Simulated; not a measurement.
# SnLuPd, r2SCAN +U: a self-consistent calculation at fixed positions

Program: an electronic-structure code (development build), plane waves with its own PAW datasets. The cell is a known structure type with other elements put in, at an estimated volume. It was generated, and needn't be a real material.

## Input

Lengths are in Å, energies in eV and positions fractional. Keys for the starting density, mixing and convergence are left out.

```yaml
crystal:
  lattice:
    - [0.0, 3.240472, 3.240472]
    - [3.240472, 0.0, 3.240472]
    - [3.240472, 3.240472, 0.0]
  atoms:
    - { symbol: Sn, position: [0.0, 0.0, 0.0] }
    - { symbol: Lu, position: [0.5, 0.5, 0.5] }
    - { symbol: Pd, position: [0.25, 0.25, 0.25] }
kpoints:
  mp_grid: { grid: [5, 5, 5], shift: [0.0, 0.0, 0.0] }
magnetization:
  spin_polarized: false
scf:
  occupations: { method: fermi_dirac, width: 0.0402 }
  lower_state_search: "off"
hamiltonian:
  pseudopotentials: { kind: paw }
  xc: r2scan
  hubbard:
    projectors: all-electron-ortho-atomic
    sites: [{ species: Pd, l: d, u: 4.34, j: 0.67 }]
basis:
  ecutwfc: 500
```

## Result

- Free energy: -27769.7052 eV per cell, -9256.5684 eV per atom (its zero depends on the PAW datasets)
- Energy extrapolated to zero smearing: -27769.6992 eV per cell
- Valence electrons: 57
- k-points at the start of the run: 10
- Spin: not polarised

Electrons near each atom are the smooth valence density's integral over a sphere (radii in Å: Sn 1.40, Lu 1.40, Pd 1.40). The spheres may overlap, only waves up to 11 Å⁻¹ are summed, and the values aren't ionic charges.

| Atom | Electrons |
|---|---|
| Sn 1 | 12.37 |
| Lu 2 | 22.82 |
| Pd 3 | 17.63 |

Eigenvalues of the Hubbard occupation matrices (for one spin):

- Pd 3 4d: 0.94 0.94 0.94 0.95 0.95

Long-wave Fourier components of the smooth valence density, as the integral over the cell of the density times exp(-iG·r), in electrons:

| h k l | d, Å | Re | Im |
|---|---|---|---|
| 0 0 1 | 3.742 | -9.50 | -13.6 |
| 0 1 0 | 3.742 | -9.50 | -13.6 |
| 1 0 0 | 3.742 | -9.50 | -13.6 |
| 1 1 1 | 3.742 | -9.50 | 13.6 |
| 0 1 1 | 3.240 | 14.2 | 0.00 |
| 1 0 1 | 3.240 | 14.2 | 0.00 |
| 1 1 0 | 3.240 | 14.2 | 0.00 |
| 0 1 -1 | 2.291 | 29.3 | 0.00 |
| 1 0 -1 | 2.291 | 29.3 | 0.00 |
| 1 1 2 | 2.291 | 29.3 | 0.00 |
| 1 2 1 | 2.291 | 29.3 | 0.00 |
| 1 -1 0 | 2.291 | 29.3 | 0.00 |
| 2 1 1 | 2.291 | 29.3 | 0.00 |
| 0 1 2 | 1.954 | -7.26 | 7.06 |

This state isn't known to be the ground state.
